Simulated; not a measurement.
# Rh2SmGe2, r2SCAN: a self-consistent calculation at fixed positions

Program: an electronic-structure code (development build), plane waves with its own PAW datasets. The cell matches entry 1538020 of the Crystallography Open Database, at 0.995 times its volume per atom.

## Input

Lengths are in Å, energies in eV and positions fractional. Keys for the starting density, mixing and convergence are left out.

```yaml
crystal:
  lattice:
    - [-2.05923909, 2.05923909, 5.14435365]
    - [2.05923909, -2.05923909, 5.14435365]
    - [2.05923909, 2.05923909, -5.14435365]
  atoms:
    - { symbol: Rh, position: [0.75, 0.25, 0.5], spin: 1.0 }
    - { symbol: Rh, position: [0.25, 0.75, 0.5], spin: 1.0 }
    - { symbol: Sm, position: [0.0, 0.0, 0.0], spin: 5.0 }
    - { symbol: Ge, position: [0.375, 0.375, 0.0] }
    - { symbol: Ge, position: [0.625, 0.625, 0.0] }
kpoints:
  mp_grid: { grid: [5, 5, 6], shift: [0.0, 0.0, 0.0] }
magnetization:
  spin_polarized: true
scf:
  occupations: { method: fermi_dirac }
hamiltonian:
  pseudopotentials: { kind: paw }
  xc: r2scan
basis:
  ecutwfc: 500
```

## Result

- Free energy: -29699.1710 eV per cell, -5939.8342 eV per atom (its zero depends on the PAW datasets)
- Energy extrapolated to zero smearing: -29699.1135 eV per cell
- Valence electrons: 78
- k-points at the start of the run: 76 (the crystal's symmetry wasn't imposed)
- Spin: collinear
- Total spin moment of the cell: about 5.8 μB

Electrons near each atom are the smooth valence density's integral over a sphere (radii in Å: Rh 1.40, Sm 1.40, Ge 1.40). The spheres may overlap, only waves up to 11 Å⁻¹ are summed, and the values aren't ionic charges. The spin moments are the program's own, from other spheres that don't overlap.

| Atom | Electrons | Spin moment, μB |
|---|---|---|
| Rh 1 | 16.52 | -0.01 |
| Rh 2 | 16.52 | -0.01 |
| Sm 3 | 13.79 | 5.55 |
| Ge 4 | 13.46 | -0.01 |
| Ge 5 | 13.46 | -0.01 |

Long-wave Fourier components of the smooth valence density, as its integral over the cell times exp(-iG·r), in electrons:

| h k l | d, Å | Re | Im |
|---|---|---|---|
| 1 1 -1 | 5.144 | -16.3 | 0.00 |
| 0 1 0 | 3.824 | -4.83 | 0.00 |
| 0 1 -1 | 3.824 | -4.83 | 0.00 |
| 1 0 0 | 3.824 | -4.83 | 0.00 |
| 1 0 -1 | 3.824 | -4.83 | 0.00 |
| 0 0 1 | 2.912 | 6.50 | 0.00 |
| 1 -1 0 | 2.912 | 6.51 | 0.00 |
| 1 2 -2 | 2.635 | 20.2 | 0.00 |
| 1 2 -1 | 2.635 | 20.2 | 0.00 |
| 2 1 -2 | 2.635 | 20.2 | 0.00 |
| 2 1 -1 | 2.635 | 20.2 | 0.00 |
| 2 2 -2 | 2.572 | 8.07 | 0.00 |
| 0 2 -1 | 2.534 | 25.5 | 0.00 |
| 1 1 0 | 2.534 | 25.5 | 0.00 |

This state isn't known to be the ground state. An open f shell has many self-consistent states, and a run often ends in a higher one.
